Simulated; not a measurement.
# In2Pr2Au4, PBE: a self-consistent calculation at fixed positions

Program: an electronic-structure code (development build), plane waves with its own PAW datasets. The cell is a known structure type with other elements put in, at an estimated volume. It was generated, and needn't be a real material.

## Input

Lengths are in Å, energies in eV and positions fractional. Keys for the starting density, mixing and convergence are left out.

```yaml
crystal:
  lattice:
    - [3.53452866, 3.53452866, 7.06905731]
    - [7.06905731, 3.53452866, 3.53452866]
    - [3.53452866, 7.06905731, 3.53452866]
  atoms:
    - { symbol: In, position: [0.0, 0.0, 0.0], spin: 0.0 }
    - { symbol: In, position: [0.5, 0.5, 0.5], spin: 0.0 }
    - { symbol: Pr, position: [0.25, 0.25, 0.25], spin: 2.0 }
    - { symbol: Pr, position: [0.75, 0.75, 0.75], spin: -2.0 }
    - { symbol: Au, position: [0.125, 0.125, 0.125], spin: 0.0 }
    - { symbol: Au, position: [0.625, 0.625, 0.625], spin: 0.0 }
    - { symbol: Au, position: [0.375, 0.375, 0.375], spin: 0.0 }
    - { symbol: Au, position: [0.875, 0.875, 0.875], spin: 0.0 }
kpoints:
  mp_grid: { grid: [4, 4, 4], shift: [0.5, 0.5, 0.5] }
magnetization:
  spin_polarized: true
scf:
  occupations: { method: fermi_dirac }
hamiltonian:
  pseudopotentials: { kind: paw }
  xc: pbe
basis:
  ecutwfc: 420
```

## Result

- Free energy: -77667.4220 eV per cell, -9708.4278 eV per atom (its zero depends on the PAW datasets)
- Energy extrapolated to zero smearing: -77667.1931 eV per cell
- Valence electrons: 128
- k-points at the start of the run: 32 (the crystal's symmetry wasn't imposed)
- Spin: collinear
- Total spin moment of the cell: about 0.0 μB

Electrons near each atom are the smooth valence density's integral over a sphere (radii in Å: In 1.40, Pr 1.40, Au 1.40). The spheres may overlap, only waves up to 11 Å⁻¹ are summed, and the values aren't ionic charges. The spin moments are the program's own, from other spheres that don't overlap.

| Atom | Electrons | Spin moment, μB |
|---|---|---|
| In 1 | 11.44 | 0.00 |
| In 2 | 11.44 | 0.00 |
| Pr 3 | 10.49 | 2.06 |
| Pr 4 | 10.49 | -2.06 |
| Au 5 | 17.88 | 0.00 |
| Au 6 | 17.88 | 0.00 |
| Au 7 | 17.88 | 0.00 |
| Au 8 | 17.88 | 0.00 |

Long-wave Fourier components of the smooth valence density, as the integral over the cell of the density times exp(-iG·r), in electrons:

| h k l | d, Å | Re | Im |
|---|---|---|---|
| 2 2 2 | 4.081 | 2.95 | 0.00 |
| 0 1 1 | 4.081 | 2.94 | 0.00 |
| 1 0 1 | 4.081 | 2.94 | 0.00 |
| 1 1 0 | 4.081 | 2.94 | 0.00 |
| 1 2 1 | 3.534 | -22.3 | 0.00 |
| 2 1 1 | 3.534 | -22.3 | 0.00 |
| 1 1 2 | 3.534 | -22.3 | 0.00 |
| 3 2 3 | 2.499 | 59.6 | 0.00 |
| 3 3 2 | 2.499 | 59.6 | 0.00 |
| 2 3 3 | 2.499 | 59.6 | 0.00 |
| 0 1 -1 | 2.499 | 59.6 | 0.00 |
| 1 0 -1 | 2.499 | 59.6 | 0.00 |
| 1 -1 0 | 2.499 | 59.6 | 0.00 |
| 3 4 3 | 2.131 | 4.51 | 0.00 |

This state isn't known to be the ground state. An open f shell has many self-consistent states, and a run often ends in a higher one.
